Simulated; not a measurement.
# Si2H2Sr, r2SCAN: a self-consistent calculation at fixed positions

Program: an electronic-structure code (development build), plane waves with its own PAW datasets. The cell is a known structure type with other elements put in, then strained and with its atoms displaced. It was generated, and needn't be a real material.

## Input

Lengths are in Å, energies in eV and positions fractional. Keys for the starting density, mixing and convergence are left out.

```yaml
crystal:
  lattice:
    - [2.131591, 3.690922, 0.002826]
    - [-2.140937, 3.696318, -0.003335]
    - [0.00659, -0.000314, 4.577137]
  atoms:
    - { symbol: Si, position: [0.312743, 0.351662, 0.464771] }
    - { symbol: Si, position: [0.675876, 0.67647, 0.504683] }
    - { symbol: H, position: [0.342196, 0.332479, 0.086177] }
    - { symbol: H, position: [0.685541, 0.65956, 0.881399] }
    - { symbol: Sr, position: [0.049219, 0.942681, 0.992546] }
kpoints:
  mp_grid: { grid: [5, 5, 4], shift: [0.5, 0.0, 0.0] }
magnetization:
  spin_polarized: false
scf:
  occupations: { method: fermi_dirac }
  lower_state_search: "off"
hamiltonian:
  pseudopotentials: { kind: paw }
  xc: r2scan
basis:
  ecutwfc: 500
```

## Result

- Free energy: -4865.7723 eV per cell, -973.1545 eV per atom (its zero depends on the PAW datasets)
- Energy extrapolated to zero smearing: -4865.7489 eV per cell
- Valence electrons: 20
- k-points at the start of the run: 51
- Spin: not polarised

Electrons near each atom are the smooth valence density's integral over a sphere (radii in Å: Si 1.40, H 0.66, Sr 1.40). The spheres may overlap, only waves up to 11 Å⁻¹ are summed, and the values aren't ionic charges.

| Atom | Electrons |
|---|---|
| Si 1 | 3.47 |
| Si 2 | 3.47 |
| H 3 | 0.68 |
| H 4 | 0.68 |
| Sr 5 | 8.10 |

Long-wave Fourier components of the smooth valence density, as its integral over the cell times exp(-iG·r), in electrons:

| h k l | d, Å | Re | Im |
|---|---|---|---|
| 0 0 1 | 4.577 | 3.44 | 0.00 |
| 0 1 0 | 3.703 | 2.74 | 2.20 |
| 1 0 0 | 3.694 | 3.32 | -1.76 |
| 1 1 0 | 3.694 | 2.99 | 0.46 |
| 0 1 -1 | 2.882 | 5.36 | 1.13 |
| 1 0 1 | 2.878 | 3.59 | -1.09 |
| 0 1 1 | 2.875 | 3.61 | 1.59 |
| 1 1 -1 | 2.875 | 4.03 | 0.09 |
| 1 1 1 | 2.874 | 5.62 | 0.48 |
| 1 0 -1 | 2.871 | 5.13 | -1.61 |
| 0 0 2 | 2.289 | 3.98 | 0.47 |
| 1 -1 0 | 2.136 | 3.38 | -1.73 |
| 1 2 0 | 2.136 | 3.71 | 0.98 |
| 2 1 0 | 2.131 | 3.83 | -0.84 |

This state isn't known to be the ground state.
